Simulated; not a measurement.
# MnPbO3, B3LYP: a self-consistent calculation at fixed positions

Program: an electronic-structure code (development build), plane waves with its own PAW datasets. The cell is a known structure type with other elements put in, at an estimated volume. It was generated, and needn't be a real material.

## Input

Lengths are in Å, energies in eV and positions fractional. Keys for the starting density, mixing and convergence are left out.

```yaml
crystal:
  lattice:
    - [3.823476, 0.0, 0.0]
    - [0.0, 3.823476, 0.0]
    - [0.0, 0.0, 4.699091]
  atoms:
    - { symbol: Mn, position: [0.0, 0.0, 0.0], spin: 4.5 }
    - { symbol: Pb, position: [0.5, 0.5, 0.5708] }
    - { symbol: O, position: [0.5, 0.0, 0.8806] }
    - { symbol: O, position: [0.0, 0.5, 0.8806] }
    - { symbol: O, position: [0.0, 0.0, 0.358] }
kpoints:
  mp_grid: { grid: [5, 5, 4], shift: [0, 0, 0] }
magnetization:
  spin_polarized: true
scf:
  occupations: { method: fermi_dirac }
hamiltonian:
  pseudopotentials: { kind: paw }
  xc: b3lyp
basis:
  ecutwfc: 420
```

## Result

- Free energy: -17533.7766 eV per cell, -3506.7553 eV per atom (its zero depends on the PAW datasets)
- Energy extrapolated to zero smearing: -17533.7765 eV per cell
- Valence electrons: 47
- k-points at the start of the run: 18
- Spin: collinear
- Total spin moment of the cell: about 3.0 μB

Electrons near each atom are the smooth valence density's integral over a sphere (radii in Å: Mn 1.40, Pb 1.40, O 0.95). The spheres may overlap, only waves up to 11 Å⁻¹ are summed, and the values aren't ionic charges. The spin moments are the program's own, from other spheres that don't overlap.

| Atom | Electrons | Spin moment, μB |
|---|---|---|
| Mn 1 | 15.37 | 2.35 |
| Pb 2 | 11.88 | 0.01 |
| O 3 | 5.70 | -0.03 |
| O 4 | 5.70 | -0.03 |
| O 5 | 5.69 | 0.14 |

Long-wave Fourier components of the smooth valence density, as the integral over the cell of the density times exp(-iG·r), in electrons:

| h k l | d, Å | Re | Im |
|---|---|---|---|
| 0 0 1 | 4.699 | 7.54 | 7.51 |
| 0 1 0 | 3.824 | 7.34 | 0.00 |
| 1 0 0 | 3.824 | 7.34 | 0.00 |
| 0 1 1 | 2.966 | 14.0 | -6.68 |
| 0 1 -1 | 2.966 | 14.0 | 6.68 |
| 1 0 1 | 2.966 | 14.0 | -6.68 |
| 1 0 -1 | 2.966 | 14.0 | 6.68 |
| 1 1 0 | 2.704 | 12.0 | 0.00 |
| 1 -1 0 | 2.704 | 12.0 | 0.00 |
| 0 0 2 | 2.349 | 11.9 | 6.76 |
| 1 1 1 | 2.343 | -4.13 | -5.57 |
| 1 1 -1 | 2.343 | -4.13 | 5.57 |
| 1 -1 1 | 2.343 | -4.13 | -5.57 |
| 1 -1 -1 | 2.343 | -4.13 | 5.57 |

This state isn't known to be the ground state.
